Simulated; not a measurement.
# Si4N4O2, PBE: a self-consistent calculation at fixed positions

Program: an electronic-structure code (development build), plane waves with its own PAW datasets. The cell is strained, with displaced atoms. It was generated, and needn't be a real material.

## Input

Lengths are in Å, energies in eV and positions fractional. Keys for the starting density, mixing and convergence are left out.

```yaml
crystal:
  lattice:
    - [4.330046, 2.679765, 1.4e-05]
    - [4.33027, -2.680128, 2.7e-05]
    - [-2.2e-05, 1.2e-05, -4.735021]
  atoms:
    - { symbol: Si, position: [0.338828, 0.020732, 0.717901] }
    - { symbol: Si, position: [0.673757, 0.967183, 0.203757] }
    - { symbol: Si, position: [0.96372, 0.658163, 0.695669] }
    - { symbol: Si, position: [0.017813, 0.329765, 0.212079] }
    - { symbol: "N", position: [0.335971, 0.096116, 0.330719] }
    - { symbol: "N", position: [0.652834, 0.91359, 0.84694] }
    - { symbol: "N", position: [0.880899, 0.664137, 0.345508] }
    - { symbol: "N", position: [0.066574, 0.340949, 0.877453] }
    - { symbol: O, position: [0.203426, 0.769505, 0.757729] }
    - { symbol: O, position: [0.778009, 0.217234, 0.272934] }
kpoints:
  mp_grid: { grid: [4, 4, 4], shift: [0.0, 0.0, 0.5] }
magnetization:
  spin_polarized: false
scf:
  occupations: { method: fermi_dirac }
  lower_state_search: "off"
hamiltonian:
  pseudopotentials: { kind: paw }
  xc: pbe
basis:
  ecutwfc: 420
```

## Result

- Free energy: -5223.0999 eV per cell, -522.3100 eV per atom (its zero depends on the PAW datasets)
- Energy extrapolated to zero smearing: -5223.0999 eV per cell
- Valence electrons: 48
- k-points at the start of the run: 32
- Spin: not polarised

Electrons near each atom are the smooth valence density's integral over a sphere (radii in Å: Si 1.40, N 1.02, O 0.95). The spheres may overlap, only waves up to 11 Å⁻¹ are summed, and the values aren't ionic charges.

| Atom | Electrons |
|---|---|
| Si 1 | 5.89 |
| Si 2 | 6.91 |
| Si 3 | 6.59 |
| Si 4 | 7.29 |
| N 5 | 5.43 |
| N 6 | 5.54 |
| N 7 | 5.58 |
| N 8 | 5.47 |
| O 9 | 5.95 |
| O 10 | 6.02 |

Long-wave Fourier components of the smooth valence density, as its integral over the cell times exp(-iG·r), in electrons:

| h k l | d, Å | Re | Im |
|---|---|---|---|
| 0 0 1 | 4.735 | 0.54 | -0.83 |
| 0 1 0 | 4.558 | 6.41 | -0.03 |
| 1 0 0 | 4.558 | 6.94 | 1.51 |
| 1 1 0 | 4.330 | -10.0 | -0.37 |
| 0 1 -1 | 3.284 | 9.47 | -1.30 |
| 0 1 1 | 3.284 | -9.46 | -1.87 |
| 1 0 -1 | 3.284 | -8.10 | -0.17 |
| 1 0 1 | 3.284 | 8.99 | 0.69 |
| 1 1 -1 | 3.196 | -0.01 | -1.33 |
| 1 1 1 | 3.195 | -1.90 | 0.31 |
| 1 -1 0 | 2.680 | -8.50 | -0.03 |
| 1 2 0 | 2.542 | -5.79 | 0.24 |
| 2 1 0 | 2.542 | -3.63 | -1.62 |
| 0 0 2 | 2.368 | -12.3 | 11.4 |

This state isn't known to be the ground state.
